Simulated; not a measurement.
# Mn2Se4, BLYP: a self-consistent calculation at fixed positions

Program: an electronic-structure code (development build), plane waves with its own PAW datasets. The cell is a known structure type with other elements put in, at an estimated volume. It was generated, and needn't be a real material.

## Input

Lengths are in Å, energies in eV and positions fractional. Keys for the starting density, mixing and convergence are left out.

```yaml
crystal:
  lattice:
    - [6.337912, 0.0, 0.0]
    - [0.0, 6.337912, 0.0]
    - [0.0, 0.0, 3.612349]
  atoms:
    - { symbol: Mn, position: [0.0, 0.0, 0.0] }
    - { symbol: Mn, position: [0.5, 0.5, 0.5] }
    - { symbol: Se, position: [0.3, 0.3, 0.0] }
    - { symbol: Se, position: [0.2, 0.8, 0.5] }
    - { symbol: Se, position: [0.7, 0.7, 0.0] }
    - { symbol: Se, position: [0.8, 0.2, 0.5] }
kpoints:
  mp_grid: { grid: [3, 3, 5], shift: [0.0, 0.0, 0.0] }
magnetization:
  spin_polarized: false
scf:
  occupations: { method: fermi_dirac }
  lower_state_search: "off"
hamiltonian:
  pseudopotentials: { kind: paw }
  xc: blyp
basis:
  ecutwfc: 420
```

## Result

- Free energy: -29732.5411 eV per cell, -4955.4235 eV per atom (its zero depends on the PAW datasets)
- Energy extrapolated to zero smearing: -29732.3359 eV per cell
- Valence electrons: 94
- k-points at the start of the run: 9
- Spin: not polarised

Electrons near each atom are the smooth valence density's integral over a sphere (radii in Å: Mn 1.40, Se 1.40). The spheres may overlap, only waves up to 11 Å⁻¹ are summed, and the values aren't ionic charges.

| Atom | Electrons |
|---|---|
| Mn 1 | 14.30 |
| Mn 2 | 14.30 |
| Se 3 | 14.84 |
| Se 4 | 14.84 |
| Se 5 | 14.84 |
| Se 6 | 14.84 |

Long-wave Fourier components of the smooth valence density, as its integral over the cell times exp(-iG·r), in electrons:

| h k l | d, Å | Re | Im |
|---|---|---|---|
| 1 1 0 | 4.482 | 29.9 | 0.00 |
| 1 -1 0 | 4.482 | 29.9 | 0.00 |
| 0 2 0 | 3.169 | -14.9 | 0.00 |
| 2 0 0 | 3.169 | -14.9 | 0.00 |
| 0 1 1 | 3.138 | 7.44 | 0.00 |
| 0 1 -1 | 3.138 | 7.44 | 0.00 |
| 1 0 1 | 3.138 | 7.44 | 0.00 |
| 1 0 -1 | 3.138 | 7.44 | 0.00 |
| 1 2 0 | 2.834 | 23.5 | 0.00 |
| 1 -2 0 | 2.834 | -23.5 | 0.00 |
| 2 1 0 | 2.834 | 23.5 | 0.00 |
| 2 -1 0 | 2.834 | -23.5 | 0.00 |
| 1 1 1 | 2.812 | -37.5 | 0.00 |
| 1 1 -1 | 2.812 | -37.5 | 0.00 |

This state isn't known to be the ground state.
